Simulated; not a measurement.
# Sn2Rb4Au7, a composed functional: a self-consistent calculation at fixed positions

Program: an electronic-structure code (development build), plane waves with its own PAW datasets. The cell is a known structure type with other elements put in, at an estimated volume, with no exact symmetry. It was generated, and needn't be a real material.

## Input

Lengths are in Å, energies in eV and positions fractional. Keys for the starting density, mixing and convergence are left out.

```yaml
crystal:
  lattice:
    - [6.84207153, -0.01574682, -0.01632023]
    - [-3.43467336, 5.92076561, 0.01556887]
    - [-3.44885123, 1.99103415, 9.67258603]
  atoms:
    - { symbol: Sn, position: [0.478415, 0.558475, 0.350192] }
    - { symbol: Sn, position: [0.563051, 0.476423, 0.652042] }
    - { symbol: Rb, position: [0.827234, 0.1886, 0.451142] }
    - { symbol: Rb, position: [0.195262, 0.798015, 0.561245] }
    - { symbol: Au, position: [0.026574, 0.984067, 0.015023] }
    - { symbol: Au, position: [0.818201, 0.206531, 0.778299] }
    - { symbol: Au, position: [0.800644, 0.820105, 0.766017] }
    - { symbol: Au, position: [0.201717, 0.220139, 0.753329] }
    - { symbol: Au, position: [0.18937, 0.765322, 0.234106] }
    - { symbol: Au, position: [0.822464, 0.793198, 0.22409] }
    - { symbol: Au, position: [0.200838, 0.205246, 0.224317] }
    - { symbol: Rb, position: [0.664209, 0.287824, 0.065603] }
    - { symbol: Rb, position: [0.31686, 0.681577, 0.943708] }
kpoints:
  mp_grid: { grid: [3, 3, 2], shift: [0.0, 0.0, 0.5] }
magnetization:
  spin_polarized: false
scf:
  occupations: { method: fermi_dirac }
  lower_state_search: "off"
hamiltonian:
  pseudopotentials: { kind: paw }
  xc: { exchange: rpw86, correlation: pbe }
basis:
  ecutwfc: 420
```

## Result

- Free energy: -117970.1422 eV per cell, -9074.6263 eV per atom (its zero depends on the PAW datasets)
- Energy extrapolated to zero smearing: -117970.0875 eV per cell
- Valence electrons: 197
- k-points at the start of the run: 9
- Spin: not polarised

Electrons near each atom are the smooth valence density's integral over a sphere (radii in Å: Sn 1.40, Rb 1.40, Au 1.40). The spheres may overlap, only waves up to 11 Å⁻¹ are summed, and the values aren't ionic charges.

| Atom | Electrons |
|---|---|
| Sn 1 | 12.36 |
| Sn 2 | 12.41 |
| Rb 3 | 7.45 |
| Rb 4 | 7.45 |
| Au 5 | 17.97 |
| Au 6 | 17.87 |
| Au 7 | 17.95 |
| Au 8 | 17.92 |
| Au 9 | 17.95 |
| Au 10 | 18.00 |
| Au 11 | 17.89 |
| Rb 12 | 7.45 |
| Rb 13 | 7.45 |

Long-wave Fourier components of the smooth valence density, as its integral over the cell times exp(-iG·r), in electrons:

| h k l | d, Å | Re | Im |
|---|---|---|---|
| 0 0 1 | 9.662 | 15.5 | -1.26 |
| 1 -1 -1 | 5.820 | 24.0 | -4.60 |
| 0 1 0 | 5.791 | 19.0 | 3.18 |
| 1 0 0 | 5.788 | 28.3 | -1.86 |
| 1 -1 0 | 5.481 | 54.5 | 1.13 |
| 0 1 1 | 5.479 | 52.7 | 1.36 |
| 1 0 -1 | 5.478 | 49.3 | -0.41 |
| 0 0 2 | 4.831 | -63.6 | -7.96 |
| 1 -1 -2 | 4.603 | -10.5 | 2.49 |
| 0 1 -1 | 4.576 | -4.79 | -1.45 |
| 1 0 1 | 4.574 | -4.29 | -4.13 |
| 0 1 2 | 4.145 | -0.08 | -1.96 |
| 1 0 -2 | 4.145 | -5.11 | 2.22 |
| 1 -1 1 | 4.136 | -6.84 | -2.89 |

This state isn't known to be the ground state.
